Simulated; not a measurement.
# Sb4O6, PBE: a self-consistent calculation at fixed positions

Program: an electronic-structure code (development build), plane waves with its own PAW datasets. The cell is a known structure type with other elements put in, at an estimated volume. It was generated, and needn't be a real material.

## Input

Lengths are in Å, energies in eV and positions fractional. Keys for the starting density, mixing and convergence are left out.

```yaml
crystal:
  lattice:
    - [0.0, 3.394191, 0.0]
    - [6.825039, -1.697096, 0.0]
    - [1.54895, 0.0, -6.291966]
  atoms:
    - { symbol: Sb, position: [0.0905, 0.181, 0.2054] }
    - { symbol: Sb, position: [0.9095, 0.819, 0.7946] }
    - { symbol: Sb, position: [0.65866, 0.31732, 0.68598] }
    - { symbol: Sb, position: [0.34134, 0.68268, 0.31402] }
    - { symbol: O, position: [0.1645, 0.329, 0.8902] }
    - { symbol: O, position: [0.8355, 0.671, 0.1098] }
    - { symbol: O, position: [0.1733, 0.3466, 0.4368] }
    - { symbol: O, position: [0.8267, 0.6534, 0.5632] }
    - { symbol: O, position: [0.4959, 0.9918, 0.7434] }
    - { symbol: O, position: [0.5041, 0.0082, 0.2566] }
kpoints:
  mp_grid: { grid: [6, 3, 3], shift: [0.5, 0.0, 0.5] }
magnetization:
  spin_polarized: false
scf:
  occupations: { method: cold, width: 0.0447 }
  lower_state_search: "off"
hamiltonian:
  pseudopotentials: { kind: paw }
  xc: pbe
basis:
  ecutwfc: 420
```

## Result

- Free energy: -29334.8357 eV per cell, -2933.4836 eV per atom (its zero depends on the PAW datasets)
- Energy extrapolated to zero smearing: -29334.8357 eV per cell
- Valence electrons: 96
- k-points at the start of the run: 27
- Spin: not polarised

Electrons near each atom are the smooth valence density's integral over a sphere (radii in Å: Sb 1.40, O 0.95). The spheres may overlap, only waves up to 11 Å⁻¹ are summed, and the values aren't ionic charges.

| Atom | Electrons |
|---|---|
| Sb 1 | 13.39 |
| Sb 2 | 13.39 |
| Sb 3 | 13.16 |
| Sb 4 | 13.16 |
| O 5 | 5.71 |
| O 6 | 5.71 |
| O 7 | 5.71 |
| O 8 | 5.71 |
| O 9 | 5.75 |
| O 10 | 5.75 |

Long-wave Fourier components of the smooth valence density, as its integral over the cell times exp(-iG·r), in electrons:

| h k l | d, Å | Re | Im |
|---|---|---|---|
| 0 1 0 | 6.627 | -0.35 | 0.00 |
| 0 0 1 | 6.292 | -5.14 | 0.00 |
| 0 1 1 | 5.230 | 9.25 | 0.00 |
| 0 1 -1 | 4.100 | 5.90 | 0.00 |
| 0 2 0 | 3.314 | -23.9 | 0.00 |
| 1 -1 0 | 3.288 | 5.39 | 0.00 |
| 1 0 0 | 3.288 | 5.39 | 0.00 |
| 0 2 1 | 3.272 | -29.0 | 0.00 |
| 0 1 2 | 3.148 | -22.4 | 0.00 |
| 0 0 2 | 3.146 | -29.1 | 0.00 |
| 1 -1 -1 | 2.988 | -12.6 | 0.00 |
| 1 0 1 | 2.988 | -12.6 | 0.00 |
| 1 0 -1 | 2.846 | 27.4 | 0.00 |
| 1 -1 1 | 2.846 | 27.4 | 0.00 |

This state isn't known to be the ground state.
